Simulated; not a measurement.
# ReBSc3, HSE06: a self-consistent calculation at fixed positions

Program: an electronic-structure code (development build), plane waves with its own PAW datasets. The cell is a known structure type with other elements put in, at an estimated volume. It was generated, and needn't be a real material.

## Input

Lengths are in Å, energies in eV and positions fractional. Keys for the starting density, mixing and convergence are left out.

```yaml
crystal:
  lattice:
    - [4.274579, 0.0, 0.0]
    - [0.0, 4.274579, 0.0]
    - [0.0, 0.0, 4.274579]
  atoms:
    - { symbol: Re, position: [0.0, 0.0, 0.0] }
    - { symbol: B, position: [0.5, 0.5, 0.5] }
    - { symbol: Sc, position: [0.0, 0.5, 0.5] }
    - { symbol: Sc, position: [0.5, 0.0, 0.5] }
    - { symbol: Sc, position: [0.5, 0.5, 0.0] }
kpoints:
  mp_grid: { grid: [3, 3, 3], shift: [0, 0, 0] }
magnetization:
  spin_polarized: false
scf:
  occupations: { method: fermi_dirac }
hamiltonian:
  pseudopotentials: { kind: paw }
  xc: hse06
basis:
  ecutwfc: 420
```

## Result

The hybrid ran on the mesh above. Its free energy and density were then corrected to a 4×4×4 mesh, by adding the change that a PBE run showed between the two meshes.

- Free energy: -17430.1019 eV per cell, -3486.0204 eV per atom (its zero depends on the PAW datasets)
- Valence electrons: 51
- k-points at the start of the run: 4
- Spin: not polarised

Electrons near each atom are the smooth valence density's integral over a sphere (radii in Å: Re 1.40, B 1.15, Sc 1.40). The spheres may overlap, only waves up to 11 Å⁻¹ are summed, and the values aren't ionic charges.

| Atom | Electrons |
|---|---|
| Re 1 | 13.54 |
| B 2 | 3.40 |
| Sc 3 | 10.00 |
| Sc 4 | 10.00 |
| Sc 5 | 10.00 |

Long-wave Fourier components of the smooth valence density, as its integral over the cell times exp(-iG·r), in electrons:

| h k l | d, Å | Re | Im |
|---|---|---|---|
| 0 0 1 | 4.275 | 0.69 | 0.00 |
| 0 1 0 | 4.275 | 0.69 | 0.00 |
| 1 0 0 | 4.275 | 0.69 | 0.00 |
| 0 1 1 | 3.023 | 3.55 | 0.00 |
| 0 1 -1 | 3.023 | 3.55 | 0.00 |
| 1 0 1 | 3.023 | 3.55 | 0.00 |
| 1 0 -1 | 3.023 | 3.55 | 0.00 |
| 1 1 0 | 3.023 | 3.55 | 0.00 |
| 1 -1 0 | 3.023 | 3.55 | 0.00 |
| 1 1 1 | 2.468 | 21.0 | 0.00 |
| 1 1 -1 | 2.468 | 21.0 | 0.00 |
| 1 -1 1 | 2.468 | 21.0 | 0.00 |
| 1 -1 -1 | 2.468 | 21.0 | 0.00 |
| 0 0 2 | 2.137 | 19.2 | 0.00 |

This state isn't known to be the ground state.
